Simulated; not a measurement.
# ScSnRh2, PBE: a self-consistent calculation at fixed positions

Program: an electronic-structure code (development build), plane waves with its own PAW datasets. The cell is a known structure type with other elements put in, then strained and with its atoms displaced. It was generated, and needn't be a real material.

## Input

Lengths are in Å, energies in eV and positions fractional. Keys for the starting density, mixing and convergence are left out.

```yaml
crystal:
  lattice:
    - [-0.062914, 3.153568, 3.169485]
    - [3.21664, -0.00768, 3.114251]
    - [3.280793, 3.162487, -0.071833]
  atoms:
    - { symbol: Sc, position: [0.505583, 0.504002, 0.497658] }
    - { symbol: Sn, position: [0.976177, 0.019357, 0.992827] }
    - { symbol: Rh, position: [0.236413, 0.273861, 0.232695] }
    - { symbol: Rh, position: [0.743427, 0.745499, 0.774396] }
kpoints:
  mp_grid: { grid: [5, 5, 5], shift: [0.0, 0.0, 0.5] }
magnetization:
  spin_polarized: false
scf:
  occupations: { method: fermi_dirac }
  lower_state_search: "off"
hamiltonian:
  pseudopotentials: { kind: paw }
  xc: pbe
basis:
  ecutwfc: 420
```

## Result

- Free energy: -20969.1305 eV per cell, -5242.2826 eV per atom (its zero depends on the PAW datasets)
- Energy extrapolated to zero smearing: -20969.0840 eV per cell
- Valence electrons: 59
- k-points at the start of the run: 63
- Spin: not polarised

Electrons near each atom are the smooth valence density's integral over a sphere (radii in Å: Sc 1.40, Sn 1.40, Rh 1.40). The spheres may overlap, only waves up to 11 Å⁻¹ are summed, and the values aren't ionic charges.

| Atom | Electrons |
|---|---|
| Sc 1 | 9.79 |
| Sn 2 | 12.49 |
| Rh 3 | 16.35 |
| Rh 4 | 16.37 |

Long-wave Fourier components of the smooth valence density, as its integral over the cell times exp(-iG·r), in electrons:

| h k l | d, Å | Re | Im |
|---|---|---|---|
| 0 0 1 | 3.756 | 5.45 | 0.25 |
| 1 0 0 | 3.741 | 2.59 | 1.74 |
| 0 1 0 | 3.659 | -0.18 | -0.83 |
| 1 1 1 | 3.647 | 0.49 | 1.06 |
| 0 1 1 | 3.278 | -7.38 | 1.18 |
| 1 1 0 | 3.176 | -7.28 | -0.22 |
| 1 0 1 | 3.162 | -7.18 | 0.61 |
| 1 0 -1 | 2.327 | 27.4 | 1.81 |
| 1 1 2 | 2.276 | 26.5 | -0.09 |
| 1 -1 0 | 2.276 | 26.5 | 3.56 |
| 0 1 -1 | 2.247 | 26.0 | -1.78 |
| 1 2 1 | 2.237 | 26.3 | -1.88 |
| 2 1 1 | 2.235 | 26.1 | 1.62 |
| 0 1 2 | 1.987 | -1.08 | 0.06 |

This state isn't known to be the ground state.
